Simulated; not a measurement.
# Co6B4Ce2, r2SCAN +U: a self-consistent calculation at fixed positions

Program: an electronic-structure code (development build), plane waves with its own PAW datasets. The cell matches entry 1510931 of the Crystallography Open Database, at 0.965 times its volume per atom.

## Input

Lengths are in Å, energies in eV and positions fractional. Keys for the starting density, mixing and convergence are left out.

```yaml
crystal:
  lattice:
    - [2.50068977, 4.33131721, 0.0]
    - [7.5020693, -4.33131721, 0.0]
    - [0.0, 0.0, 3.00221123]
  atoms:
    - { symbol: Co, position: [0.25, 0.25, 0.5], spin: 3.0 }
    - { symbol: Co, position: [0.75, 0.75, 0.5], spin: 3.0 }
    - { symbol: Co, position: [0.0, 0.5, 0.5], spin: 3.0 }
    - { symbol: Co, position: [0.5, 0.0, 0.5], spin: 3.0 }
    - { symbol: Co, position: [0.25, 0.75, 0.5], spin: 3.0 }
    - { symbol: Co, position: [0.75, 0.25, 0.5], spin: 3.0 }
    - { symbol: B, position: [0.0, 0.3333, 0.0], spin: 0.0 }
    - { symbol: B, position: [0.5, 0.8333, 0.0], spin: 0.0 }
    - { symbol: B, position: [0.49995, 0.16665, 0.0], spin: 0.0 }
    - { symbol: B, position: [0.99995, 0.66665, 0.0], spin: 0.0 }
    - { symbol: Ce, position: [0.0, 0.0, 0.0], spin: 1.0 }
    - { symbol: Ce, position: [0.5, 0.5, 0.0], spin: 1.0 }
kpoints:
  mp_grid: { grid: [4, 2, 6], shift: [0.0, 0.0, 0.5] }
magnetization:
  spin_polarized: true
scf:
  occupations: { method: gaussian, width: 0.1365 }
  lower_state_search: full
hamiltonian:
  pseudopotentials: { kind: paw }
  xc: r2scan
  hubbard:
    projectors: atomic
    sites:
      - { species: Ce, l: f, u_eff: 6.75 }
      - { species: Co, l: d, u_eff: 2.15 }
basis:
  ecutwfc: 500
```

## Result

- Free energy: -44588.5101 eV per cell, -3715.7092 eV per atom (its zero depends on the PAW datasets)
- Energy extrapolated to zero smearing: -44588.4985 eV per cell
- Valence electrons: 138
- k-points at the start of the run: 24 (the crystal's symmetry wasn't imposed)
- Spin: collinear
- Total spin moment of the cell: about 0.0 μB

Electrons near each atom are the smooth valence density's integral over a sphere (radii in Å: Co 1.39, B 1.15, Ce 1.40). The spheres may overlap, only waves up to 11 Å⁻¹ are summed, and the values aren't ionic charges. The spin moments are the program's own, from other spheres that don't overlap.

| Atom | Electrons | Spin moment, μB |
|---|---|---|
| Co 1 | 17.51 | -0.91 |
| Co 2 | 17.51 | 0.91 |
| Co 3 | 17.51 | -0.83 |
| Co 4 | 17.51 | 0.84 |
| Co 5 | 17.51 | -0.91 |
| Co 6 | 17.51 | 0.91 |
| B 7 | 3.07 | 0.01 |
| B 8 | 3.07 | -0.01 |
| B 9 | 3.07 | -0.01 |
| B 10 | 3.07 | 0.01 |
| Ce 11 | 9.49 | -1.01 |
| Ce 12 | 9.49 | 1.01 |

Long-wave Fourier components of the smooth valence density, as its integral over the cell times exp(-iG·r), in electrons:

| h k l | d, Å | Re | Im |
|---|---|---|---|
| 1 1 0 | 4.331 | -18.7 | 0.01 |
| 0 2 0 | 4.331 | -18.6 | 0.00 |
| 1 -1 0 | 4.331 | -18.7 | 0.01 |
| 0 0 1 | 3.002 | -61.2 | 0.00 |
| 1 3 0 | 2.501 | -12.8 | 0.00 |
| 2 0 0 | 2.501 | -12.7 | 0.00 |
| 1 -3 0 | 2.501 | -12.8 | -0.01 |
| 1 1 1 | 2.467 | 26.7 | -0.03 |
| 1 1 -1 | 2.467 | 26.7 | -0.03 |
| 0 2 1 | 2.467 | 26.7 | 0.00 |
| 0 2 -1 | 2.467 | 26.7 | 0.00 |
| 1 -1 1 | 2.467 | 26.7 | -0.03 |
| 1 -1 -1 | 2.467 | 26.7 | -0.03 |
| 2 2 0 | 2.166 | 64.1 | 0.01 |

This state isn't known to be the ground state. An open f shell has many self-consistent states, and a run often ends in a higher one.
